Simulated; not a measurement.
# V2Rb2Br6, PBE: a self-consistent calculation at fixed positions

Program: an electronic-structure code (development build), plane waves with its own PAW datasets. The cell is a slab in vacuum. It was generated, and needn't be a real material.

## Input

Lengths are in Å, energies in eV and positions fractional. Keys for the starting density, mixing and convergence are left out.

```yaml
crystal:
  lattice:
    - [7.235871, 0.0, 0.0]
    - [-3.392384, -6.510808, 0.0]
    - [0.0, 0.0, 13.668587]
  atoms:
    - { symbol: V, position: [0.051217, 0.034574, 0.285361] }
    - { symbol: V, position: [0.006863, 0.045958, 0.072191] }
    - { symbol: Rb, position: [0.688277, 0.33143, 0.170709] }
    - { symbol: Rb, position: [0.358597, 0.672982, 0.402914] }
    - { symbol: Br, position: [0.361784, 0.170894, 0.427522] }
    - { symbol: Br, position: [0.180799, 0.813268, 0.176016] }
    - { symbol: Br, position: [0.876209, 0.666649, 0.418127] }
    - { symbol: Br, position: [0.66312, 0.823738, 0.175493] }
    - { symbol: Br, position: [0.820897, 0.139257, 0.39901] }
    - { symbol: Br, position: [0.173486, 0.352661, 0.171073] }
kpoints:
  mp_grid: { grid: [3, 3, 1], shift: [0.5, 0.5, 0.0] }
magnetization:
  spin_polarized: false
scf:
  occupations: { method: fermi_dirac }
  lower_state_search: "off"
hamiltonian:
  pseudopotentials: { kind: paw }
  xc: pbe
basis:
  ecutwfc: 420
```

## Result

- Free energy: -29064.2969 eV per cell, -2906.4297 eV per atom (its zero depends on the PAW datasets)
- Energy extrapolated to zero smearing: -29064.0160 eV per cell
- Valence electrons: 86
- k-points at the start of the run: 5
- Spin: not polarised

Electrons near each atom are the smooth valence density's integral over a sphere (radii in Å: V 1.40, Rb 1.40, Br 1.40). The spheres may overlap, only waves up to 11 Å⁻¹ are summed, and the values aren't ionic charges.

| Atom | Electrons |
|---|---|
| V 1 | 11.67 |
| V 2 | 11.81 |
| Rb 3 | 7.43 |
| Rb 4 | 7.43 |
| Br 5 | 6.00 |
| Br 6 | 6.05 |
| Br 7 | 6.01 |
| Br 8 | 6.05 |
| Br 9 | 6.03 |
| Br 10 | 6.15 |

Long-wave Fourier components of the smooth valence density, as the integral over the cell of the density times exp(-iG·r), in electrons:

| h k l | d, Å | Re | Im |
|---|---|---|---|
| 0 0 1 | 13.669 | -2.81 | -58.5 |
| 0 0 2 | 6.834 | -6.65 | -2.43 |
| 0 1 0 | 6.511 | 20.4 | -4.20 |
| 1 0 0 | 6.417 | 20.1 | -3.47 |
| 1 -1 0 | 6.231 | 17.9 | 2.47 |
| 0 1 1 | 5.878 | 3.20 | -17.8 |
| 0 1 -1 | 5.878 | 8.62 | 9.70 |
| 1 0 1 | 5.809 | 6.11 | -12.5 |
| 1 0 -1 | 5.809 | 11.2 | 15.6 |
| 1 -1 1 | 5.670 | 8.76 | -8.77 |
| 1 -1 -1 | 5.670 | 5.04 | 14.8 |
| 0 1 2 | 4.714 | -6.00 | -1.59 |
| 0 1 -2 | 4.714 | 1.70 | 2.38 |
| 1 0 2 | 4.678 | -0.73 | -3.68 |

This state isn't known to be the ground state.
